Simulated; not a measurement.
# CsHgCl3, a composed functional: a self-consistent calculation at fixed positions

Program: an electronic-structure code (development build), plane waves with its own PAW datasets. The cell matches entry 1010121 of the Crystallography Open Database, at 1.029 times its volume per atom.

## Input

Lengths are in Å, energies in eV and positions fractional. Keys for the starting density, mixing and convergence are left out.

```yaml
crystal:
  lattice:
    - [5.49249, 0.0, 0.0]
    - [0.0, 5.49249, 0.0]
    - [0.0, 0.0, 5.49249]
  atoms:
    - { symbol: Cs, position: [0.0, 0.0, 0.0] }
    - { symbol: Hg, position: [0.5, 0.5, 0.5] }
    - { symbol: Cl, position: [0.0, 0.5, 0.5] }
    - { symbol: Cl, position: [0.5, 0.0, 0.5] }
    - { symbol: Cl, position: [0.5, 0.5, 0.0] }
kpoints:
  mp_grid: { grid: [4, 4, 4], shift: [0.0, 0.0, 0.0] }
magnetization:
  spin_polarized: false
scf:
  occupations: { method: fermi_dirac }
  lower_state_search: "off"
hamiltonian:
  pseudopotentials: { kind: paw }
  xc: { exchange: pbe, correlation: lyp }
basis:
  ecutwfc: 420
```

## Result

- Free energy: -22713.5178 eV per cell, -4542.7036 eV per atom (its zero depends on the PAW datasets)
- Energy extrapolated to zero smearing: -22713.5123 eV per cell
- Valence electrons: 50
- k-points at the start of the run: 10
- Spin: not polarised

Electrons near each atom are the smooth valence density's integral over a sphere (radii in Å: Cs 1.40, Hg 1.40, Cl 1.28). The spheres may overlap, only waves up to 11 Å⁻¹ are summed, and the values aren't ionic charges.

| Atom | Electrons |
|---|---|
| Cs 1 | 6.65 |
| Hg 2 | 18.33 |
| Cl 3 | 6.15 |
| Cl 4 | 6.15 |
| Cl 5 | 6.15 |

Long-wave Fourier components of the smooth valence density, as its integral over the cell times exp(-iG·r), in electrons:

| h k l | d, Å | Re | Im |
|---|---|---|---|
| 0 0 1 | 5.492 | -16.5 | 0.00 |
| 0 1 0 | 5.492 | -16.5 | 0.00 |
| 1 0 0 | 5.492 | -16.5 | 0.00 |
| 0 1 1 | 3.884 | 14.5 | 0.00 |
| 0 1 -1 | 3.884 | 14.5 | 0.00 |
| 1 0 1 | 3.884 | 14.5 | 0.00 |
| 1 0 -1 | 3.884 | 14.5 | 0.00 |
| 1 1 0 | 3.884 | 14.5 | 0.00 |
| 1 -1 0 | 3.884 | 14.5 | 0.00 |
| 1 1 1 | 3.171 | 1.69 | 0.00 |
| 1 1 -1 | 3.171 | 1.69 | 0.00 |
| 1 -1 1 | 3.171 | 1.69 | 0.00 |
| 1 -1 -1 | 3.171 | 1.69 | 0.00 |
| 0 0 2 | 2.746 | 23.1 | 0.00 |

This state isn't known to be the ground state.
